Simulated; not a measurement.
# Si2CdSe4, r2SCAN: a self-consistent calculation at fixed positions

Program: an electronic-structure code (development build), plane waves with its own PAW datasets. The cell is a known structure type with other elements put in, then strained and with its atoms displaced. It was generated, and needn't be a real material.

## Input

Lengths are in Å, energies in eV and positions fractional. Keys for the starting density, mixing and convergence are left out.

```yaml
crystal:
  lattice:
    - [-0.057394, 5.548951, 0.011226]
    - [5.676624, -0.057394, -0.040533]
    - [2.84623, 2.735638, -5.105035]
  atoms:
    - { symbol: Si, position: [0.490788, 0.492153, 0.007634] }
    - { symbol: Si, position: [0.764129, 0.26144, 0.502635] }
    - { symbol: Cd, position: [0.985148, 0.972762, 0.016116] }
    - { symbol: Se, position: [0.363897, 0.380276, 0.727898] }
    - { symbol: Se, position: [0.567317, 0.13209, 0.267501] }
    - { symbol: Se, position: [0.859808, 0.848656, 0.756684] }
    - { symbol: Se, position: [0.130543, 0.586095, 0.277343] }
kpoints:
  mp_grid: { grid: [4, 4, 4], shift: [0.0, 0.5, 0.5] }
magnetization:
  spin_polarized: false
scf:
  occupations: { method: fermi_dirac, width: 0.0235 }
  lower_state_search: "off"
hamiltonian:
  pseudopotentials: { kind: paw }
  xc: r2scan
basis:
  ecutwfc: 500
```

## Result

- Free energy: -31458.4000 eV per cell, -4494.0571 eV per atom (its zero depends on the PAW datasets)
- Energy extrapolated to zero smearing: -31458.3958 eV per cell
- Valence electrons: 92
- k-points at the start of the run: 32
- Spin: not polarised

Electrons near each atom are the smooth valence density's integral over a sphere (radii in Å: Si 1.40, Cd 1.40, Se 1.40). The spheres may overlap, only waves up to 11 Å⁻¹ are summed, and the values aren't ionic charges.

| Atom | Electrons |
|---|---|
| Si 1 | 3.70 |
| Si 2 | 3.55 |
| Cd 3 | 18.99 |
| Se 4 | 15.17 |
| Se 5 | 15.21 |
| Se 6 | 15.30 |
| Se 7 | 15.38 |

Long-wave Fourier components of the smooth valence density, as its integral over the cell times exp(-iG·r), in electrons:

| h k l | d, Å | Re | Im |
|---|---|---|---|
| 0 0 1 | 5.090 | 11.8 | -1.63 |
| 0 1 1 | 4.987 | 12.4 | 5.61 |
| 0 1 0 | 4.927 | 9.58 | -0.91 |
| 1 0 0 | 4.879 | 11.2 | -0.40 |
| 1 0 1 | 4.864 | 11.1 | 3.52 |
| 1 -1 0 | 4.008 | 17.0 | -2.33 |
| 1 1 1 | 3.927 | 15.4 | 1.07 |
| 1 -1 -1 | 3.169 | 19.9 | -43.2 |
| 1 -1 1 | 3.130 | 16.0 | 40.3 |
| 1 1 2 | 3.120 | 21.0 | -43.1 |
| 1 1 0 | 3.099 | 6.37 | 46.9 |
| 0 1 2 | 2.931 | 12.3 | 0.80 |
| 1 0 -1 | 2.900 | 16.6 | 1.60 |
| 0 1 -1 | 2.894 | 17.8 | 5.23 |

This state isn't known to be the ground state.
